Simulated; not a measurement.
# Al16P16, r2SCAN: a self-consistent calculation at fixed positions

Program: an electronic-structure code (development build), plane waves with its own PAW datasets. The cell is disordered. It was generated, and needn't be a real material.

## Input

Lengths are in Å, energies in eV and positions fractional. Keys for the starting density, mixing and convergence are left out.

```yaml
crystal:
  lattice:
    - [9.400909, -0.787614, -2.024189]
    - [-0.236538, 8.265605, 1.06783]
    - [-1.400149, 0.219692, 9.250687]
  atoms:
    - { symbol: Al, position: [0.752636, 0.515317, 0.016685] }
    - { symbol: Al, position: [0.234122, 0.169095, 0.663251] }
    - { symbol: Al, position: [0.871981, 0.054379, 0.606617] }
    - { symbol: Al, position: [0.051636, 0.746499, 0.212802] }
    - { symbol: Al, position: [0.024347, 0.933507, 0.436764] }
    - { symbol: Al, position: [0.575355, 0.144706, 0.387086] }
    - { symbol: Al, position: [0.51076, 0.622309, 0.090492] }
    - { symbol: Al, position: [0.618116, 0.033149, 0.70631] }
    - { symbol: Al, position: [0.809419, 0.65577, 0.337655] }
    - { symbol: Al, position: [0.251326, 0.81061, 0.973442] }
    - { symbol: Al, position: [0.833251, 0.279538, 0.86614] }
    - { symbol: Al, position: [0.342067, 0.658225, 0.430202] }
    - { symbol: Al, position: [0.175069, 0.19779, 0.289455] }
    - { symbol: Al, position: [0.067649, 0.513308, 0.01952] }
    - { symbol: Al, position: [0.585743, 0.377227, 0.597155] }
    - { symbol: Al, position: [0.083675, 0.432585, 0.430431] }
    - { symbol: P, position: [0.754058, 0.657827, 0.723105] }
    - { symbol: P, position: [0.535196, 0.289098, 0.087556] }
    - { symbol: P, position: [0.913593, 0.044921, 0.121687] }
    - { symbol: P, position: [0.623253, 0.8118, 0.436925] }
    - { symbol: P, position: [0.693013, 0.841238, 0.982154] }
    - { symbol: P, position: [0.332702, 0.964418, 0.510616] }
    - { symbol: P, position: [0.530636, 0.958637, 0.14208] }
    - { symbol: P, position: [0.320689, 0.715953, 0.731173] }
    - { symbol: P, position: [0.827028, 0.219736, 0.293617] }
    - { symbol: P, position: [0.120223, 0.169385, 0.975932] }
    - { symbol: P, position: [0.409281, 0.418452, 0.29186] }
    - { symbol: P, position: [0.941071, 0.881143, 0.902535] }
    - { symbol: P, position: [0.440632, 0.426985, 0.793792] }
    - { symbol: P, position: [0.869353, 0.394542, 0.574886] }
    - { symbol: P, position: [0.153561, 0.429089, 0.771777] }
    - { symbol: P, position: [0.029736, 0.717904, 0.700751] }
kpoints:
  mp_grid: { grid: [2, 3, 2], shift: [0.5, 0.0, 0.5] }
magnetization:
  spin_polarized: false
scf:
  occupations: { method: fermi_dirac }
  lower_state_search: "off"
hamiltonian:
  pseudopotentials: { kind: paw }
  xc: r2scan
basis:
  ecutwfc: 500
```

## Result

- Free energy: -20776.0081 eV per cell, -649.2503 eV per atom (its zero depends on the PAW datasets)
- Energy extrapolated to zero smearing: -20775.7477 eV per cell
- Valence electrons: 128
- k-points at the start of the run: 6
- Spin: not polarised

Electrons near each atom are the smooth valence density's integral over a sphere (radii in Å: Al 1.40, P 1.39). The spheres may overlap, only waves up to 11 Å⁻¹ are summed, and the values aren't ionic charges.

| Atom | Electrons |
|---|---|
| Al 1 | 1.73 |
| Al 2 | 1.67 |
| Al 3 | 1.74 |
| Al 4 | 1.79 |
| Al 5 | 1.82 |
| Al 6 | 1.78 |
| Al 7 | 1.78 |
| Al 8 | 1.77 |
| Al 9 | 1.71 |
| Al 10 | 1.69 |
| Al 11 | 1.80 |
| Al 12 | 1.69 |
| Al 13 | 1.78 |
| Al 14 | 1.72 |
| Al 15 | 1.78 |
| Al 16 | 1.75 |
| P 17 | 4.15 |
| P 18 | 4.10 |
| P 19 | 4.27 |
| P 20 | 4.15 |
| P 21 | 4.20 |
| P 22 | 4.26 |
| P 23 | 4.10 |
| P 24 | 4.11 |
| P 25 | 4.10 |
| P 26 | 4.10 |
| P 27 | 4.24 |
| P 28 | 4.20 |
| P 29 | 4.15 |
| P 30 | 4.22 |
| P 31 | 4.16 |
| P 32 | 4.15 |

Long-wave Fourier components of the smooth valence density, as the integral over the cell of the density times exp(-iG·r), in electrons:

| h k l | d, Å | Re | Im |
|---|---|---|---|
| 1 0 0 | 8.985 | 2.30 | 5.56 |
| 0 0 1 | 8.691 | 1.78 | 4.76 |
| 0 1 0 | 8.207 | 0.02 | 1.86 |
| 1 0 -1 | 7.697 | -2.23 | -4.19 |
| 1 -1 0 | 6.342 | 4.49 | 4.79 |
| 0 1 1 | 6.340 | -5.05 | -8.61 |
| 1 -1 -1 | 6.184 | 6.63 | 2.74 |
| 1 1 0 | 5.812 | 1.14 | 3.65 |
| 0 1 -1 | 5.653 | 9.96 | 7.65 |
| 1 0 1 | 5.394 | 6.21 | 8.23 |
| 1 1 -1 | 5.177 | 2.47 | 7.72 |
| 2 0 -1 | 4.699 | 5.58 | 1.18 |
| 1 0 -2 | 4.571 | -2.57 | 1.30 |
| 1 1 1 | 4.547 | 1.27 | 3.51 |

This state isn't known to be the ground state.
